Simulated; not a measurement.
# FB, r2SCAN: a self-consistent calculation at fixed positions

Program: an electronic-structure code (development build), plane waves with its own PAW datasets. The cell is a known structure type with other elements put in, then strained and with its atoms displaced. It was generated, and needn't be a real material.

## Input

Lengths are in Å, energies in eV and positions fractional. Keys for the starting density, mixing and convergence are left out.

```yaml
crystal:
  lattice:
    - [-0.030661, 1.839879, 1.933635]
    - [1.894299, -0.05091, 1.953884]
    - [1.870974, 1.836802, -0.027584]
  atoms:
    - { symbol: F, position: [0.24214, 0.237261, 0.223864] }
    - { symbol: B, position: [0.943145, 0.102557, 0.965753] }
kpoints:
  mp_grid: { grid: [8, 8, 8], shift: [0.0, 0.5, 0.0] }
magnetization:
  spin_polarized: false
scf:
  occupations: { method: fermi_dirac }
  lower_state_search: "off"
hamiltonian:
  pseudopotentials: { kind: paw }
  xc: r2scan
basis:
  ecutwfc: 500
```

## Result

- Free energy: -958.3035 eV per cell, -479.1517 eV per atom (its zero depends on the PAW datasets)
- Energy extrapolated to zero smearing: -958.3004 eV per cell
- Valence electrons: 10
- k-points at the start of the run: 256
- Spin: not polarised

Electrons near each atom are the smooth valence density's integral over a sphere (radii in Å: F 0.96, B 1.15). The spheres may overlap, only waves up to 11 Å⁻¹ are summed, and the values aren't ionic charges.

| Atom | Electrons |
|---|---|
| F 1 | 6.96 |
| B 2 | 3.56 |

Long-wave Fourier components of the smooth valence density, as its integral over the cell times exp(-iG·r), in electrons:

| h k l | d, Å | Re | Im |
|---|---|---|---|
| 0 1 0 | 2.237 | 0.81 | -4.50 |
| 1 0 0 | 2.206 | 0.83 | -4.02 |
| 0 0 1 | 2.199 | 1.32 | -4.04 |
| 1 1 1 | 2.157 | -0.60 | 4.00 |
| 1 1 0 | 1.957 | -3.50 | -0.60 |
| 0 1 1 | 1.897 | -3.37 | -1.06 |
| 1 0 1 | 1.863 | -3.39 | -0.63 |
| 0 1 -1 | 1.367 | 2.29 | -0.18 |
| 1 0 -1 | 1.365 | 2.34 | -0.25 |
| 1 2 1 | 1.359 | 2.11 | 0.85 |
| 1 -1 0 | 1.349 | 2.24 | -0.09 |
| 2 1 1 | 1.333 | 2.07 | 0.74 |
| 1 1 2 | 1.310 | 1.90 | 0.93 |
| 1 2 0 | 1.182 | -0.36 | 1.68 |

This state isn't known to be the ground state.
